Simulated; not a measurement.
# BaGd2PtO5, PBE +U: a self-consistent calculation at fixed positions

Program: an electronic-structure code (development build), plane waves with its own PAW datasets. The cell is a known structure type with other elements put in, then strained and with its atoms displaced. It was generated, and needn't be a real material.

## Input

Lengths are in Å, energies in eV and positions fractional. Keys for the starting density, mixing and convergence are left out.

```yaml
crystal:
  lattice:
    - [0.052365, 5.71822, -0.015008]
    - [3.746584, 0.033689, -0.06166]
    - [1.9945, 2.890834, -5.644408]
  symmetry: { detect: false, time_reversal: true }
  atoms:
    - { symbol: Ba, position: [0.023049, 0.000952, 0.980751] }
    - { symbol: Gd, position: [0.686948, 0.205983, 0.602511], spin: 7.0 }
    - { symbol: Gd, position: [0.311537, 0.794145, 0.41158], spin: -7.0 }
    - { symbol: Pt, position: [0.48415, 0.515639, 0.995442] }
    - { symbol: O, position: [0.485746, 0.971381, 0.012782] }
    - { symbol: O, position: [0.101907, 0.355739, 0.302783] }
    - { symbol: O, position: [0.578917, 0.314919, 0.299733] }
    - { symbol: O, position: [0.910021, 0.672098, 0.683734] }
    - { symbol: O, position: [0.401793, 0.658525, 0.690114] }
kpoints:
  mp_grid: { grid: [4, 5, 3], shift: [0.5, 0.0, 0.5] }
magnetization:
  spin_polarized: true
  magnetic_field: 3.88
scf:
  occupations: { method: fermi_dirac }
  lower_state_search: "off"
hamiltonian:
  pseudopotentials: { kind: paw }
  xc: pbe
  hubbard:
    projectors: all-electron-ortho-atomic
    sites: [{ l: f, u_eff: 2.81, site: 1 }, { l: f, u_eff: 2.81, site: 2 }]
basis:
  ecutwfc: 420
```

## Result

- Free energy: -39979.6195 eV per cell, -4442.1799 eV per atom (its zero depends on the PAW datasets)
- Energy extrapolated to zero smearing: -39979.5746 eV per cell
- Valence electrons: 94
- k-points at the start of the run: 30
- Spin: collinear
- Total spin moment of the cell: about 0.3 μB

Electrons near each atom are the smooth valence density's integral over a sphere (radii in Å: Ba 1.40, Gd 1.40, Pt 1.40, O 0.95). The spheres may overlap, only waves up to 11 Å⁻¹ are summed, and the values aren't ionic charges. The spin moments are the program's own, from other spheres that don't overlap.

| Atom | Electrons | Spin moment, μB |
|---|---|---|
| Ba 1 | 7.42 | 0.00 |
| Gd 2 | 15.99 | 6.80 |
| Gd 3 | 16.24 | -6.67 |
| Pt 4 | 17.89 | 0.09 |
| O 5 | 6.05 | 0.00 |
| O 6 | 5.68 | 0.02 |
| O 7 | 5.71 | 0.02 |
| O 8 | 5.69 | 0.02 |
| O 9 | 5.78 | 0.02 |

Long-wave Fourier components of the smooth valence density, as its integral over the cell times exp(-iG·r), in electrons:

| h k l | d, Å | Re | Im |
|---|---|---|---|
| 0 0 1 | 5.604 | -4.61 | 1.60 |
| 1 0 1 | 5.103 | -20.2 | -1.09 |
| 1 0 0 | 5.083 | -24.9 | -3.89 |
| 0 1 1 | 3.588 | -7.91 | 0.97 |
| 0 1 0 | 3.517 | -6.59 | 2.15 |
| 1 1 1 | 3.159 | -9.90 | 0.52 |
| 1 0 2 | 3.134 | 4.58 | -2.21 |
| 1 0 -1 | 3.120 | 6.13 | -1.83 |
| 1 -1 0 | 3.107 | -11.9 | 2.00 |
| 2 0 1 | 2.859 | 19.7 | 0.49 |
| 0 0 2 | 2.802 | 11.4 | -0.89 |
| 1 1 2 | 2.789 | 25.4 | -3.03 |
| 1 -1 -1 | 2.747 | 23.2 | 1.13 |
| 1 1 0 | 2.716 | 23.1 | 0.56 |

This state isn't known to be the ground state.
